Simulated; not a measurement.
# Na2Se4Sb2, PBE: a self-consistent calculation at fixed positions

Program: an electronic-structure code (development build), plane waves with its own PAW datasets. The cell is a known structure type with other elements put in, then strained and with its atoms displaced. It was generated, and needn't be a real material.

## Input

Lengths are in Å, energies in eV and positions fractional. Keys for the starting density, mixing and convergence are left out.

```yaml
crystal:
  lattice:
    - [5.960633, -0.031263, -0.008379]
    - [-0.038529, 6.075284, -0.009963]
    - [-2.775681, -2.837963, 5.8617]
  atoms:
    - { symbol: Na, position: [0.392815, 0.633329, 0.755711] }
    - { symbol: Na, position: [0.633389, 0.354187, 0.264561] }
    - { symbol: Se, position: [0.27695, 0.041887, 0.659137] }
    - { symbol: Se, position: [0.70338, 0.890396, 0.309414] }
    - { symbol: Sb, position: [0.105179, 0.938493, 0.260199] }
    - { symbol: Sb, position: [0.88724, 0.074141, 0.777694] }
    - { symbol: Se, position: [0.198635, 0.294272, 0.2196] }
    - { symbol: Se, position: [0.847926, 0.680382, 0.756584] }
kpoints:
  mp_grid: { grid: [4, 4, 3], shift: [0.5, 0.5, 0.0] }
magnetization:
  spin_polarized: false
scf:
  occupations: { method: fermi_dirac }
  lower_state_search: "off"
hamiltonian:
  pseudopotentials: { kind: paw }
  xc: pbe
basis:
  ecutwfc: 420
```

## Result

- Free energy: -37820.6987 eV per cell, -4727.5873 eV per atom (its zero depends on the PAW datasets)
- Energy extrapolated to zero smearing: -37820.6941 eV per cell
- Valence electrons: 112
- k-points at the start of the run: 24
- Spin: not polarised

Electrons near each atom are the smooth valence density's integral over a sphere (radii in Å: Na 1.40, Se 1.40, Sb 1.40). The spheres may overlap, only waves up to 11 Å⁻¹ are summed, and the values aren't ionic charges.

| Atom | Electrons |
|---|---|
| Na 1 | 8.25 |
| Na 2 | 8.34 |
| Se 3 | 15.17 |
| Se 4 | 15.08 |
| Sb 5 | 13.28 |
| Sb 6 | 13.15 |
| Se 7 | 15.25 |
| Se 8 | 15.22 |

Long-wave Fourier components of the smooth valence density, as the integral over the cell of the density times exp(-iG·r), in electrons:

| h k l | d, Å | Re | Im |
|---|---|---|---|
| 0 0 1 | 5.853 | -8.73 | -1.20 |
| 0 1 0 | 5.457 | 26.9 | 3.33 |
| 1 0 0 | 5.376 | 13.7 | -0.82 |
| 0 1 -1 | 5.325 | 5.77 | -1.86 |
| 1 0 -1 | 5.245 | 10.1 | -2.47 |
| 1 -1 0 | 4.279 | 32.4 | -4.26 |
| 1 1 -1 | 4.226 | -5.43 | -1.11 |
| 1 1 0 | 3.498 | -5.62 | -3.49 |
| 1 -1 1 | 3.456 | 6.05 | -0.28 |
| 1 -1 -1 | 3.453 | -5.50 | 12.7 |
| 1 1 -2 | 3.360 | 15.0 | -8.34 |
| 0 1 1 | 3.328 | -23.8 | -4.57 |
| 1 0 1 | 3.311 | 1.35 | 4.57 |
| 0 1 -2 | 3.239 | -0.32 | -2.98 |

This state isn't known to be the ground state.
